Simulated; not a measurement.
# Fe2Cl8, r2SCAN: a self-consistent calculation at fixed positions

Program: an electronic-structure code (development build), plane waves with its own PAW datasets. The cell is a known structure type with other elements put in, at an estimated volume. It was generated, and needn't be a real material.

## Input

Lengths are in Å, energies in eV and positions fractional. Keys for the starting density, mixing and convergence are left out.

```yaml
crystal:
  lattice:
    - [6.706368, 0.0, 0.0]
    - [0.0, 7.760234, 0.0]
    - [0.0, 0.0, 4.392842]
  atoms:
    - { symbol: Fe, position: [0.0, 0.0, 0.0] }
    - { symbol: Fe, position: [0.5, 0.5, 0.5] }
    - { symbol: Cl, position: [0.2487, 0.3123, 0.0] }
    - { symbol: Cl, position: [0.7513, 0.6877, 0.0] }
    - { symbol: Cl, position: [0.7487, 0.1877, 0.5] }
    - { symbol: Cl, position: [0.2513, 0.8123, 0.5] }
    - { symbol: Cl, position: [0.3411, 0.1263, 0.5] }
    - { symbol: Cl, position: [0.6589, 0.8737, 0.5] }
    - { symbol: Cl, position: [0.8411, 0.3737, 0.0] }
    - { symbol: Cl, position: [0.1589, 0.6263, 0.0] }
kpoints:
  mp_grid: { grid: [3, 3, 4], shift: [0.0, 0.0, 0.0] }
magnetization:
  spin_polarized: false
scf:
  occupations: { method: fermi_dirac }
  lower_state_search: "off"
hamiltonian:
  pseudopotentials: { kind: paw }
  xc: r2scan
basis:
  ecutwfc: 500
```

## Result

- Free energy: -17627.6589 eV per cell, -1762.7659 eV per atom (its zero depends on the PAW datasets)
- Energy extrapolated to zero smearing: -17627.4574 eV per cell
- Valence electrons: 88
- k-points at the start of the run: 12
- Spin: not polarised

Electrons near each atom are the smooth valence density's integral over a sphere (radii in Å: Fe 1.40, Cl 1.28). The spheres may overlap, only waves up to 11 Å⁻¹ are summed, and the values aren't ionic charges.

| Atom | Electrons |
|---|---|
| Fe 1 | 14.57 |
| Fe 2 | 14.57 |
| Cl 3 | 6.07 |
| Cl 4 | 6.07 |
| Cl 5 | 6.07 |
| Cl 6 | 6.07 |
| Cl 7 | 6.10 |
| Cl 8 | 6.10 |
| Cl 9 | 6.10 |
| Cl 10 | 6.10 |

Long-wave Fourier components of the smooth valence density, as its integral over the cell times exp(-iG·r), in electrons:

| h k l | d, Å | Re | Im |
|---|---|---|---|
| 1 1 0 | 5.074 | 19.0 | 0.00 |
| 1 -1 0 | 5.074 | 19.0 | 0.00 |
| 0 2 0 | 3.880 | 11.9 | 0.00 |
| 0 1 1 | 3.823 | 5.55 | 0.00 |
| 0 1 -1 | 3.823 | 5.55 | 0.00 |
| 1 0 1 | 3.675 | 34.2 | 0.00 |
| 1 0 -1 | 3.675 | 34.2 | 0.00 |
| 1 2 0 | 3.358 | -2.33 | 0.00 |
| 1 -2 0 | 3.358 | 2.33 | 0.00 |
| 2 0 0 | 3.353 | 1.58 | 0.00 |
| 1 1 1 | 3.321 | -4.95 | 0.00 |
| 1 1 -1 | 3.321 | -4.95 | 0.00 |
| 1 -1 1 | 3.321 | 4.95 | 0.00 |
| 1 -1 -1 | 3.321 | 4.95 | 0.00 |

This state isn't known to be the ground state.
